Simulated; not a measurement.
# Nd2Si6Ce, r2SCAN: a self-consistent calculation at fixed positions

Program: an electronic-structure code (development build), plane waves with its own PAW datasets. The cell is a known structure type with other elements put in, at an estimated volume. It was generated, and needn't be a real material.

## Input

Lengths are in Å, energies in eV and positions fractional. Keys for the starting density, mixing and convergence are left out.

```yaml
crystal:
  lattice:
    - [0.0, 0.0, 3.884924]
    - [4.10785, -5.208704, 1.942462]
    - [4.10785, 5.208704, -1.942462]
  atoms:
    - { symbol: Nd, position: [0.152, 0.848, 0.152] }
    - { symbol: Nd, position: [0.848, 0.152, 0.848] }
    - { symbol: Si, position: [0.33, 0.88, 0.54] }
    - { symbol: Si, position: [0.67, 0.12, 0.46] }
    - { symbol: Si, position: [0.67, 0.54, 0.88] }
    - { symbol: Si, position: [0.33, 0.46, 0.12] }
    - { symbol: Si, position: [0.5, 0.865, 0.865] }
    - { symbol: Si, position: [0.5, 0.135, 0.135] }
    - { symbol: Ce, position: [0.0, 0.5, 0.5] }
kpoints:
  mp_grid: { grid: [5, 3, 3], shift: [0.0, 0.5, 0.5] }
magnetization:
  spin_polarized: false
scf:
  occupations: { method: cold, width: 0.044 }
hamiltonian:
  pseudopotentials: { kind: paw }
  xc: r2scan
basis:
  ecutwfc: 500
```

## Result

- Free energy: -25109.1230 eV per cell, -2789.9026 eV per atom (its zero depends on the PAW datasets)
- Energy extrapolated to zero smearing: -25109.1233 eV per cell
- Valence electrons: 64
- k-points at the start of the run: 23 (the crystal's symmetry wasn't imposed)
- Spin: not polarised

Electrons near each atom are the smooth valence density's integral over a sphere (radii in Å: Nd 1.40, Si 1.40, Ce 1.40). The spheres may overlap, only waves up to 11 Å⁻¹ are summed, and the values aren't ionic charges.

| Atom | Electrons |
|---|---|
| Nd 1 | 12.05 |
| Nd 2 | 12.05 |
| Si 3 | 3.68 |
| Si 4 | 3.68 |
| Si 5 | 3.68 |
| Si 6 | 3.68 |
| Si 7 | 4.24 |
| Si 8 | 4.24 |
| Ce 9 | 9.28 |

Long-wave Fourier components of the smooth valence density, as its integral over the cell times exp(-iG·r), in electrons:

| h k l | d, Å | Re | Im |
|---|---|---|---|
| 0 0 1 | 6.451 | 6.60 | 0.00 |
| 0 1 0 | 6.451 | 6.60 | 0.00 |
| 0 1 -1 | 5.209 | 1.05 | 0.00 |
| 0 1 1 | 4.108 | 17.3 | 0.00 |
| 1 0 0 | 3.640 | 8.59 | 0.00 |
| 1 1 -1 | 3.640 | 8.59 | 0.00 |
| 1 0 -1 | 3.512 | 9.68 | 0.00 |
| 1 1 0 | 3.512 | 9.68 | 0.00 |
| 0 0 2 | 3.225 | 2.46 | 0.00 |
| 0 2 0 | 3.225 | 2.46 | 0.00 |
| 0 1 -2 | 3.199 | -15.4 | 0.00 |
| 0 2 -1 | 3.199 | -15.4 | 0.00 |
| 1 0 1 | 2.912 | -10.5 | 0.01 |
| 1 1 -2 | 2.912 | -10.5 | 0.01 |

This state isn't known to be the ground state.
